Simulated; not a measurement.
# Bi2O2Br2, r2SCAN: a self-consistent calculation at fixed positions

Program: an electronic-structure code (development build), plane waves with its own PAW datasets. The cell is strained, with displaced atoms. It was generated, and needn't be a real material.

## Input

Lengths are in Å, energies in eV and positions fractional. Keys for the starting density, mixing and convergence are left out.

```yaml
crystal:
  lattice:
    - [3.982819, -0.051324, 0.054101]
    - [-0.051324, 3.919539, 0.085531]
    - [0.111586, 0.176413, 8.279259]
  atoms:
    - { symbol: Bi, position: [0.004376, 0.488049, 0.158033] }
    - { symbol: Bi, position: [0.502384, 0.996888, 0.847297] }
    - { symbol: O, position: [0.007537, 0.005377, 0.003222] }
    - { symbol: O, position: [0.498829, 0.490895, 0.999088] }
    - { symbol: Br, position: [0.013391, 0.488218, 0.656771] }
    - { symbol: Br, position: [0.498568, 0.997199, 0.344052] }
kpoints:
  mp_grid: { grid: [5, 5, 2], shift: [0.5, 0.0, 0.5] }
magnetization:
  spin_polarized: false
scf:
  occupations: { method: fermi_dirac }
  lower_state_search: "off"
hamiltonian:
  pseudopotentials: { kind: paw }
  xc: r2scan
basis:
  ecutwfc: 500
```

## Result

- Free energy: -31547.1174 eV per cell, -5257.8529 eV per atom (its zero depends on the PAW datasets)
- Energy extrapolated to zero smearing: -31547.1174 eV per cell
- Valence electrons: 56
- k-points at the start of the run: 25
- Spin: not polarised

Electrons near each atom are the smooth valence density's integral over a sphere (radii in Å: Bi 1.40, O 0.95, Br 1.40). The spheres may overlap, only waves up to 11 Å⁻¹ are summed, and the values aren't ionic charges.

| Atom | Electrons |
|---|---|
| Bi 1 | 12.53 |
| Bi 2 | 12.54 |
| O 3 | 5.66 |
| O 4 | 5.66 |
| Br 5 | 6.09 |
| Br 6 | 6.10 |

Long-wave Fourier components of the smooth valence density, as its integral over the cell times exp(-iG·r), in electrons:

| h k l | d, Å | Re | Im |
|---|---|---|---|
| 0 0 1 | 8.271 | 19.6 | -0.31 |
| 0 0 2 | 4.136 | -0.60 | 0.11 |
| 1 0 0 | 3.981 | -0.02 | -0.79 |
| 0 1 0 | 3.916 | 0.04 | -1.26 |
| 1 0 1 | 3.627 | -0.33 | -9.16 |
| 0 1 1 | 3.600 | -0.17 | 8.12 |
| 1 0 -1 | 3.548 | -0.15 | 8.81 |
| 0 1 -1 | 3.481 | 0.67 | -9.19 |
| 1 0 2 | 2.909 | -0.99 | -19.4 |
| 0 1 2 | 2.907 | -0.40 | 18.6 |
| 1 -1 0 | 2.830 | -11.0 | 1.15 |
| 1 0 -2 | 2.829 | -0.01 | 18.4 |
| 0 1 -2 | 2.783 | 1.29 | -17.8 |
| 0 0 3 | 2.757 | -0.78 | 0.48 |

This state isn't known to be the ground state.
